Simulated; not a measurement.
# Hg6Si2O7, PBE: a self-consistent calculation at fixed positions

Program: an electronic-structure code (development build), plane waves with its own PAW datasets. The cell is a known structure type with other elements put in, then strained and with its atoms displaced. It was generated, and needn't be a real material.

## Input

Lengths are in Å, energies in eV and positions fractional. Keys for the starting density, mixing and convergence are left out.

```yaml
crystal:
  lattice:
    - [6.100064, 3.660935, 0.032914]
    - [6.168166, -3.765201, 0.182855]
    - [2.212759, 0.089008, -5.825132]
  atoms:
    - { symbol: Hg, position: [0.080279, 0.128686, 0.95036] }
    - { symbol: Hg, position: [0.868499, 0.893293, 0.055749] }
    - { symbol: Hg, position: [0.377627, 0.858918, 0.428319] }
    - { symbol: Hg, position: [0.122552, 0.63039, 0.610631] }
    - { symbol: Hg, position: [0.645271, 0.130774, 0.570048] }
    - { symbol: Hg, position: [0.864039, 0.355941, 0.443357] }
    - { symbol: Si, position: [0.662729, 0.626167, 0.88189] }
    - { symbol: Si, position: [0.3483, 0.340961, 0.100788] }
    - { symbol: O, position: [0.298911, 0.315424, 0.868051] }
    - { symbol: O, position: [0.675668, 0.697186, 0.114611] }
    - { symbol: O, position: [0.482846, 0.148552, 0.280641] }
    - { symbol: O, position: [0.885673, 0.509212, 0.70256] }
    - { symbol: O, position: [0.511249, 0.893599, 0.713443] }
    - { symbol: O, position: [0.154624, 0.45145, 0.288991] }
    - { symbol: O, position: [0.472568, 0.504208, 0.029619] }
kpoints:
  mp_grid: { grid: [3, 3, 3], shift: [0.0, 0.5, 0.5] }
magnetization:
  spin_polarized: false
scf:
  occupations: { method: fermi_dirac }
  lower_state_search: "off"
hamiltonian:
  pseudopotentials: { kind: paw }
  xc: pbe
basis:
  ecutwfc: 420
```

## Result

- Free energy: -88122.8241 eV per cell, -5874.8549 eV per atom (its zero depends on the PAW datasets)
- Energy extrapolated to zero smearing: -88122.8210 eV per cell
- Valence electrons: 170
- k-points at the start of the run: 14
- Spin: not polarised

Electrons near each atom are the smooth valence density's integral over a sphere (radii in Å: Hg 1.40, Si 1.40, O 0.95). The spheres may overlap, only waves up to 11 Å⁻¹ are summed, and the values aren't ionic charges.

| Atom | Electrons |
|---|---|
| Hg 1 | 18.47 |
| Hg 2 | 18.47 |
| Hg 3 | 18.44 |
| Hg 4 | 18.53 |
| Hg 5 | 18.56 |
| Hg 6 | 18.55 |
| Si 7 | 5.35 |
| Si 8 | 7.18 |
| O 9 | 5.70 |
| O 10 | 5.67 |
| O 11 | 5.73 |
| O 12 | 5.80 |
| O 13 | 5.59 |
| O 14 | 5.80 |
| O 15 | 5.79 |

Long-wave Fourier components of the smooth valence density, as the integral over the cell of the density times exp(-iG·r), in electrons:

| h k l | d, Å | Re | Im |
|---|---|---|---|
| 0 1 0 | 6.329 | 9.81 | -4.53 |
| 1 0 0 | 6.159 | 11.4 | 4.64 |
| 0 0 1 | 5.860 | -15.9 | 3.63 |
| 1 1 0 | 5.771 | -7.58 | 2.16 |
| 1 1 1 | 5.058 | -7.89 | 1.81 |
| 1 0 1 | 4.784 | 18.1 | 6.24 |
| 0 1 1 | 4.672 | 13.3 | -1.77 |
| 0 1 -1 | 4.005 | 10.5 | 4.00 |
| 1 0 -1 | 3.855 | 10.0 | -8.09 |
| 1 -1 0 | 3.711 | -23.2 | 11.8 |
| 1 1 -1 | 3.553 | 8.77 | 4.27 |
| 1 2 0 | 3.458 | -0.08 | -2.47 |
| 1 2 1 | 3.442 | -3.75 | -3.55 |
| 2 1 1 | 3.428 | -2.18 | -3.22 |

This state isn't known to be the ground state.
